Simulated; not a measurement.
# MnKNa2O2, r2SCANh: a self-consistent calculation at fixed positions

Program: an electronic-structure code (development build), plane waves with its own PAW datasets. The cell is a known structure type with other elements put in, at an estimated volume. It was generated, and needn't be a real material.

## Input

Lengths are in Å, energies in eV and positions fractional. Keys for the starting density, mixing and convergence are left out.

```yaml
crystal:
  lattice:
    - [0.0, 4.36004674, 0.0]
    - [4.36004674, 0.0, 0.0]
    - [2.18002287, 2.18002287, -5.48708913]
  atoms:
    - { symbol: Mn, position: [0.0, 0.0, 0.0], spin: 4.5 }
    - { symbol: K, position: [0.581, 0.581, 0.838] }
    - { symbol: Na, position: [0.266, 0.766, 0.468] }
    - { symbol: Na, position: [0.766, 0.266, 0.468] }
    - { symbol: O, position: [0.833, 0.833, 0.334] }
    - { symbol: O, position: [0.159, 0.159, 0.682] }
kpoints:
  mp_grid: { grid: [5, 5, 4], shift: [0, 0, 0] }
magnetization:
  spin_polarized: true
scf:
  occupations: { method: fermi_dirac, width: 0.0782 }
hamiltonian:
  pseudopotentials: { kind: paw }
  xc: r2scanh
basis:
  ecutwfc: 500
```

## Result

- Free energy: -9562.1172 eV per cell, -1593.6862 eV per atom (its zero depends on the PAW datasets)
- Energy extrapolated to zero smearing: -9562.1168 eV per cell
- Valence electrons: 54
- k-points at the start of the run: 33
- Spin: collinear
- Total spin moment of the cell: about 4.0 μB

Electrons near each atom are the smooth valence density's integral over a sphere (radii in Å: Mn 1.40, K 1.40, Na 1.40, O 0.95). The spheres may overlap, only waves up to 11 Å⁻¹ are summed, and the values aren't ionic charges. The spin moments are the program's own, from other spheres that don't overlap.

| Atom | Electrons | Spin moment, μB |
|---|---|---|
| Mn 1 | 15.09 | 3.13 |
| K 2 | 7.90 | -0.01 |
| Na 3 | 8.42 | 0.00 |
| Na 4 | 8.42 | 0.00 |
| O 5 | 5.72 | 0.05 |
| O 6 | 5.72 | 0.06 |

Long-wave Fourier components of the smooth valence density, as its integral over the cell times exp(-iG·r), in electrons:

| h k l | d, Å | Re | Im |
|---|---|---|---|
| 0 0 1 | 5.487 | -3.92 | 3.19 |
| 0 1 0 | 4.052 | 12.1 | 3.23 |
| 1 0 0 | 4.052 | 12.1 | 3.23 |
| 0 1 1 | 4.052 | 12.1 | -3.23 |
| 1 0 1 | 4.052 | 12.1 | -3.23 |
| 1 -1 0 | 3.083 | 11.4 | 0.00 |
| 1 1 1 | 3.083 | 11.4 | 0.00 |
| 0 1 -1 | 2.802 | 0.95 | 4.06 |
| 0 1 2 | 2.802 | 0.95 | -4.06 |
| 1 0 2 | 2.802 | 0.95 | -4.06 |
| 1 0 -1 | 2.802 | 0.95 | 4.06 |
| 0 0 2 | 2.744 | 14.7 | 9.71 |
| 1 1 0 | 2.688 | 20.5 | -6.62 |
| 1 -1 1 | 2.688 | 20.5 | 6.62 |

This state isn't known to be the ground state.
